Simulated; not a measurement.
# Cs2Co2Cl6, r2SCAN: a self-consistent calculation at fixed positions

Program: an electronic-structure code (development build), plane waves with its own PAW datasets. The cell is disordered. It was generated, and needn't be a real material.

## Input

Lengths are in Å, energies in eV and positions fractional. Keys for the starting density, mixing and convergence are left out.

```yaml
crystal:
  lattice:
    - [6.705869, -0.077448, 0.268325]
    - [-0.670103, 5.895339, -0.631285]
    - [1.043447, -1.13962, 7.224949]
  atoms:
    - { symbol: Cs, position: [0.933994, 0.648919, 0.560431] }
    - { symbol: Cs, position: [0.551642, 0.180058, 0.015059] }
    - { symbol: Co, position: [0.37999, 0.532954, 0.757307] }
    - { symbol: Co, position: [0.579862, 0.769151, 0.273185] }
    - { symbol: Cl, position: [0.937538, 0.594453, 0.09459] }
    - { symbol: Cl, position: [0.874111, 0.100673, 0.286294] }
    - { symbol: Cl, position: [0.199936, 0.16915, 0.404109] }
    - { symbol: Cl, position: [0.07847, 0.937507, 0.97823] }
    - { symbol: Cl, position: [0.034411, 0.280245, 0.806892] }
    - { symbol: Cl, position: [0.393762, 0.019948, 0.59003] }
kpoints:
  mp_grid: { grid: [3, 3, 3], shift: [0.0, 0.0, 0.0] }
magnetization:
  spin_polarized: false
scf:
  occupations: { method: cold, width: 0.0462 }
  lower_state_search: "off"
hamiltonian:
  pseudopotentials: { kind: paw }
  xc: r2scan
basis:
  ecutwfc: 500
```

## Result

- Free energy: -28132.4706 eV per cell, -2813.2471 eV per atom (its zero depends on the PAW datasets)
- Energy extrapolated to zero smearing: -28132.4687 eV per cell
- Valence electrons: 94
- k-points at the start of the run: 14
- Spin: not polarised

Electrons near each atom are the smooth valence density's integral over a sphere (radii in Å: Cs 1.40, Co 1.39, Cl 1.28). The spheres may overlap, only waves up to 11 Å⁻¹ are summed, and the values aren't ionic charges.

| Atom | Electrons |
|---|---|
| Cs 1 | 6.70 |
| Cs 2 | 6.69 |
| Co 3 | 15.76 |
| Co 4 | 15.86 |
| Cl 5 | 6.17 |
| Cl 6 | 6.19 |
| Cl 7 | 6.19 |
| Cl 8 | 6.17 |
| Cl 9 | 6.20 |
| Cl 10 | 6.17 |

Long-wave Fourier components of the smooth valence density, as its integral over the cell times exp(-iG·r), in electrons:

| h k l | d, Å | Re | Im |
|---|---|---|---|
| 0 0 1 | 7.025 | 0.61 | -0.98 |
| 1 0 0 | 6.577 | -6.98 | -5.35 |
| 0 1 0 | 5.723 | -1.40 | 8.17 |
| 1 0 1 | 5.220 | 25.4 | 3.70 |
| 0 1 -1 | 5.122 | -12.6 | 15.0 |
| 1 -1 0 | 4.506 | 11.6 | 13.7 |
| 1 0 -1 | 4.470 | -18.0 | 2.44 |
| 1 -1 1 | 4.465 | -0.66 | -3.97 |
| 1 1 0 | 4.150 | -5.56 | -6.29 |
| 0 1 1 | 3.969 | 7.58 | -19.7 |
| 1 1 -1 | 3.719 | 23.7 | -7.83 |
| 0 0 2 | 3.513 | -17.6 | 3.70 |
| 1 1 1 | 3.444 | -4.99 | 21.9 |
| 0 1 -2 | 3.405 | 8.09 | -14.2 |

This state isn't known to be the ground state.
